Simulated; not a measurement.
# NiV2Se3, PBE: a self-consistent calculation at fixed positions

Program: an electronic-structure code (development build), plane waves with its own PAW datasets. The cell is a crystal's, with a point defect. It was generated, and needn't be a real material.

## Input

Lengths are in Å, energies in eV and positions fractional. Keys for the starting density, mixing and convergence are left out.

```yaml
crystal:
  lattice:
    - [0.011553, 3.358218, -0.010958]
    - [6.331545, -1.657363, 0.015318]
    - [2.704373, 0.026787, -5.292486]
  atoms:
    - { symbol: Ni, position: [0.044407, 0.025587, 0.004213] }
    - { symbol: V, position: [0.750426, 0.48558, 0.276755] }
    - { symbol: V, position: [0.255881, 0.512742, 0.695748] }
    - { symbol: Se, position: [0.620846, 0.268467, 0.058798] }
    - { symbol: Se, position: [0.364349, 0.737892, 0.949704] }
    - { symbol: Se, position: [0.13454, 0.223657, 0.585678] }
kpoints:
  mp_grid: { grid: [6, 3, 4], shift: [0.0, 0.0, 0.5] }
magnetization:
  spin_polarized: false
scf:
  occupations: { method: fermi_dirac }
  lower_state_search: "off"
hamiltonian:
  pseudopotentials: { kind: paw }
  xc: pbe
basis:
  ecutwfc: 420
```

## Result

- Free energy: -28072.0679 eV per cell, -4678.6780 eV per atom (its zero depends on the PAW datasets)
- Energy extrapolated to zero smearing: -28071.9464 eV per cell
- Valence electrons: 92
- k-points at the start of the run: 36
- Spin: not polarised

Electrons near each atom are the smooth valence density's integral over a sphere (radii in Å: Ni 1.38, V 1.40, Se 1.40). The spheres may overlap, only waves up to 11 Å⁻¹ are summed, and the values aren't ionic charges.

| Atom | Electrons |
|---|---|
| Ni 1 | 17.82 |
| V 2 | 12.42 |
| V 3 | 12.25 |
| Se 4 | 15.34 |
| Se 5 | 15.22 |
| Se 6 | 15.45 |

Long-wave Fourier components of the smooth valence density, as its integral over the cell times exp(-iG·r), in electrons:

| h k l | d, Å | Re | Im |
|---|---|---|---|
| 0 1 0 | 5.648 | -6.50 | -16.7 |
| 0 0 1 | 5.297 | 24.9 | 5.50 |
| 0 1 1 | 5.222 | 12.9 | 10.8 |
| 1 0 0 | 3.222 | 5.06 | -13.1 |
| 1 -1 0 | 3.216 | 7.67 | 3.36 |
| 0 1 -1 | 3.205 | 17.8 | 6.42 |
| 0 2 1 | 3.156 | 3.25 | -6.00 |
| 0 1 2 | 2.971 | 4.30 | -5.66 |
| 1 0 1 | 2.935 | 17.9 | 7.34 |
| 1 -1 -1 | 2.912 | 16.7 | -13.2 |
| 0 2 0 | 2.824 | -2.05 | -6.43 |
| 0 0 2 | 2.648 | 19.8 | -12.5 |
| 0 2 2 | 2.611 | -21.6 | 0.53 |
| 1 -1 1 | 2.610 | -28.6 | -3.47 |

This state isn't known to be the ground state.
